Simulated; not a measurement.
# P2FC3Rb2, PBE: a self-consistent calculation at fixed positions

Program: an electronic-structure code (development build), plane waves with its own PAW datasets. The cell is a crystal's, with a point defect. It was generated, and needn't be a real material.

## Input

Lengths are in Å, energies in eV and positions fractional. Keys for the starting density, mixing and convergence are left out.

```yaml
crystal:
  lattice:
    - [5.072223, -0.042612, 0.017975]
    - [-0.042612, 4.958898, -0.005287]
    - [0.030229, -0.008892, 8.35541]
  atoms:
    - { symbol: P, position: [0.497595, 0.495236, 0.000474] }
    - { symbol: P, position: [0.500401, 0.501307, 0.498689] }
    - { symbol: F, position: [0.120627, 0.498771, 0.500531] }
    - { symbol: C, position: [0.498561, 0.121521, 0.00065] }
    - { symbol: C, position: [0.874001, 0.503673, 0.498667] }
    - { symbol: C, position: [0.5, 0.873323, 0.002515] }
    - { symbol: Rb, position: [0.002706, 0.998845, 0.249016] }
    - { symbol: Rb, position: [5.0e-06, 0.999056, 0.74839] }
kpoints:
  mp_grid: { grid: [4, 4, 2], shift: [0.5, 0.5, 0.0] }
magnetization:
  spin_polarized: false
scf:
  occupations: { method: fermi_dirac }
  lower_state_search: "off"
hamiltonian:
  pseudopotentials: { kind: paw }
  xc: pbe
basis:
  ecutwfc: 420
```

## Result

- Free energy: -9597.8190 eV per cell, -1199.7274 eV per atom (its zero depends on the PAW datasets)
- Energy extrapolated to zero smearing: -9597.7286 eV per cell
- Valence electrons: 47
- k-points at the start of the run: 16
- Spin: not polarised

Electrons near each atom are the smooth valence density's integral over a sphere (radii in Å: P 1.39, F 0.96, C 1.06, Rb 1.40). The spheres may overlap, only waves up to 11 Å⁻¹ are summed, and the values aren't ionic charges.

| Atom | Electrons |
|---|---|
| P 1 | 4.77 |
| P 2 | 4.50 |
| F 3 | 6.99 |
| C 4 | 4.35 |
| C 5 | 4.57 |
| C 6 | 4.33 |
| Rb 7 | 7.44 |
| Rb 8 | 7.44 |

Long-wave Fourier components of the smooth valence density, as its integral over the cell times exp(-iG·r), in electrons:

| h k l | d, Å | Re | Im |
|---|---|---|---|
| 0 0 1 | 8.355 | -2.81 | -0.14 |
| 1 0 0 | 5.072 | 5.87 | -1.93 |
| 0 1 0 | 4.958 | 1.04 | 0.12 |
| 1 0 1 | 4.349 | -12.7 | 1.75 |
| 1 0 -1 | 4.322 | -12.5 | 1.58 |
| 0 1 -1 | 4.268 | 13.2 | -0.06 |
| 0 1 1 | 4.260 | 13.3 | -0.09 |
| 0 0 2 | 4.178 | 9.35 | -0.26 |
| 1 -1 0 | 3.576 | 5.13 | 1.74 |
| 1 1 0 | 3.516 | 4.72 | 1.89 |
| 1 -1 1 | 3.295 | 1.82 | -1.87 |
| 1 -1 -1 | 3.280 | 2.00 | -1.91 |
| 1 1 1 | 3.245 | 1.91 | -1.87 |
| 1 1 -1 | 3.236 | 2.15 | -1.91 |

This state isn't known to be the ground state.
